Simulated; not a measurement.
# As12Ir3, PBE: a self-consistent calculation at fixed positions

Program: an electronic-structure code (development build), plane waves with its own PAW datasets. The cell is a slab in vacuum. It was generated, and needn't be a real material.

## Input

Lengths are in Å, energies in eV and positions fractional. Keys for the starting density, mixing and convergence are left out.

```yaml
crystal:
  lattice:
    - [7.975731, 0.0, 0.0]
    - [-0.005411, -4.997065, 0.0]
    - [0.0, 0.0, 20.84487739]
  atoms:
    - { symbol: As, position: [0.109519, 0.758536, 0.35683338] }
    - { symbol: As, position: [0.690501, 0.078144, 0.49384988] }
    - { symbol: As, position: [0.55138, 0.43791, 0.53380047] }
    - { symbol: As, position: [0.907356, 0.140924, 0.64182221] }
    - { symbol: Ir, position: [0.200923, 0.95717, 0.47043054] }
    - { symbol: Ir, position: [0.625355, 0.904054, 0.38645323] }
    - { symbol: As, position: [0.425342, 0.616634, 0.43858464] }
    - { symbol: As, position: [0.368796, 0.196322, 0.40138817] }
    - { symbol: Ir, position: [0.755821, 0.787463, 0.58565945] }
    - { symbol: As, position: [0.319752, 0.117701, 0.55900644] }
    - { symbol: As, position: [0.159374, 0.419906, 0.61991987] }
    - { symbol: As, position: [0.95006, 0.295904, 0.46683395] }
    - { symbol: As, position: [0.864381, 0.55923, 0.3783644] }
    - { symbol: As, position: [0.010767, 0.630181, 0.53884689] }
    - { symbol: As, position: [0.448124, 0.918677, 0.64316662] }
kpoints:
  mp_grid: { grid: [3, 4, 1], shift: [0.5, 0.0, 0.0] }
magnetization:
  spin_polarized: false
scf:
  occupations: { method: fermi_dirac }
hamiltonian:
  pseudopotentials: { kind: paw }
  xc: pbe
basis:
  ecutwfc: 420
```

## Result

- Free energy: -94074.2725 eV per cell, -6271.6182 eV per atom (its zero depends on the PAW datasets)
- Energy extrapolated to zero smearing: -94074.1413 eV per cell
- Valence electrons: 231
- k-points at the start of the run: 7
- Spin: not polarised

Electrons near each atom are the smooth valence density's integral over a sphere (radii in Å: As 1.40, Ir 1.40). The spheres may overlap, only waves up to 11 Å⁻¹ are summed, and the values aren't ionic charges.

| Atom | Electrons |
|---|---|
| As 1 | 14.00 |
| As 2 | 14.41 |
| As 3 | 14.32 |
| As 4 | 13.88 |
| Ir 5 | 16.31 |
| Ir 6 | 15.93 |
| As 7 | 14.41 |
| As 8 | 14.37 |
| Ir 9 | 15.98 |
| As 10 | 14.67 |
| As 11 | 14.19 |
| As 12 | 14.34 |
| As 13 | 14.22 |
| As 14 | 14.45 |
| As 15 | 13.92 |

Long-wave Fourier components of the smooth valence density, as its integral over the cell times exp(-iG·r), in electrons:

| h k l | d, Å | Re | Im |
|---|---|---|---|
| 0 0 1 | 20.845 | -191 | 0.19 |
| 0 0 2 | 10.422 | 95.9 | 1.77 |
| 1 0 0 | 7.976 | 1.30 | -3.56 |
| 1 0 1 | 7.449 | 0.77 | 4.35 |
| 1 0 -1 | 7.449 | 2.23 | 1.00 |
| 0 0 3 | 6.948 | -2.82 | -4.89 |
| 1 0 2 | 6.334 | -4.92 | -6.17 |
| 1 0 -2 | 6.334 | -8.62 | 4.67 |
| 1 0 3 | 5.239 | 4.01 | 8.82 |
| 1 0 -3 | 5.239 | 12.2 | -10.5 |
| 0 0 4 | 5.211 | -42.8 | 5.64 |
| 0 1 0 | 4.997 | 16.1 | 6.81 |
| 0 1 1 | 4.859 | 2.94 | 4.84 |
| 0 1 -1 | 4.859 | -25.5 | -8.97 |

This state isn't known to be the ground state.
